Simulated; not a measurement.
# PbF3Cs, PBE: a self-consistent calculation at fixed positions

Program: an electronic-structure code (development build), plane waves with its own PAW datasets. The cell matches entry 1542035 of the Crystallography Open Database, at 1.007 times its volume per atom.

## Input

Lengths are in Å, energies in eV and positions fractional. Keys for the starting density, mixing and convergence are left out.

```yaml
crystal:
  lattice:
    - [4.810762, 0.0, 0.0]
    - [0.0, 4.810762, 0.0]
    - [0.0, 0.0, 4.810762]
  atoms:
    - { symbol: Pb, position: [0.0, 0.0, 0.0] }
    - { symbol: F, position: [0.5, 0.0, 0.0] }
    - { symbol: F, position: [0.0, 0.5, 0.0] }
    - { symbol: F, position: [0.0, 0.0, 0.5] }
    - { symbol: Cs, position: [0.5, 0.5, 0.5] }
kpoints:
  mp_grid: { grid: [4, 4, 4], shift: [0.5, 0.5, 0.5] }
magnetization:
  spin_polarized: false
scf:
  occupations: { method: fermi_dirac }
  lower_state_search: "off"
hamiltonian:
  pseudopotentials: { kind: paw }
  xc: pbe
basis:
  ecutwfc: 420
```

## Result

- Free energy: -20006.4587 eV per cell, -4001.2917 eV per atom (its zero depends on the PAW datasets)
- Energy extrapolated to zero smearing: -20006.4587 eV per cell
- Valence electrons: 44
- k-points at the start of the run: 4
- Spin: not polarised

Electrons near each atom are the smooth valence density's integral over a sphere (radii in Å: Pb 1.40, F 0.96, Cs 1.40). The spheres may overlap, only waves up to 11 Å⁻¹ are summed, and the values aren't ionic charges.

| Atom | Electrons |
|---|---|
| Pb 1 | 11.85 |
| F 2 | 6.67 |
| F 3 | 6.67 |
| F 4 | 6.67 |
| Cs 5 | 6.68 |

Long-wave Fourier components of the smooth valence density, as its integral over the cell times exp(-iG·r), in electrons:

| h k l | d, Å | Re | Im |
|---|---|---|---|
| 0 0 1 | 4.811 | 11.4 | 0.00 |
| 0 1 0 | 4.811 | 11.4 | 0.00 |
| 1 0 0 | 4.811 | 11.4 | 0.00 |
| 0 1 1 | 3.402 | 6.23 | 0.00 |
| 0 1 -1 | 3.402 | 6.23 | 0.00 |
| 1 0 1 | 3.402 | 6.23 | 0.00 |
| 1 0 -1 | 3.402 | 6.23 | 0.00 |
| 1 1 0 | 3.402 | 6.23 | 0.00 |
| 1 -1 0 | 3.402 | 6.23 | 0.00 |
| 1 1 1 | 2.777 | -11.5 | 0.00 |
| 1 1 -1 | 2.777 | -11.5 | 0.00 |
| 1 -1 1 | 2.777 | -11.5 | 0.00 |
| 1 -1 -1 | 2.777 | -11.5 | 0.00 |
| 0 0 2 | 2.405 | 21.7 | 0.00 |

This state isn't known to be the ground state.
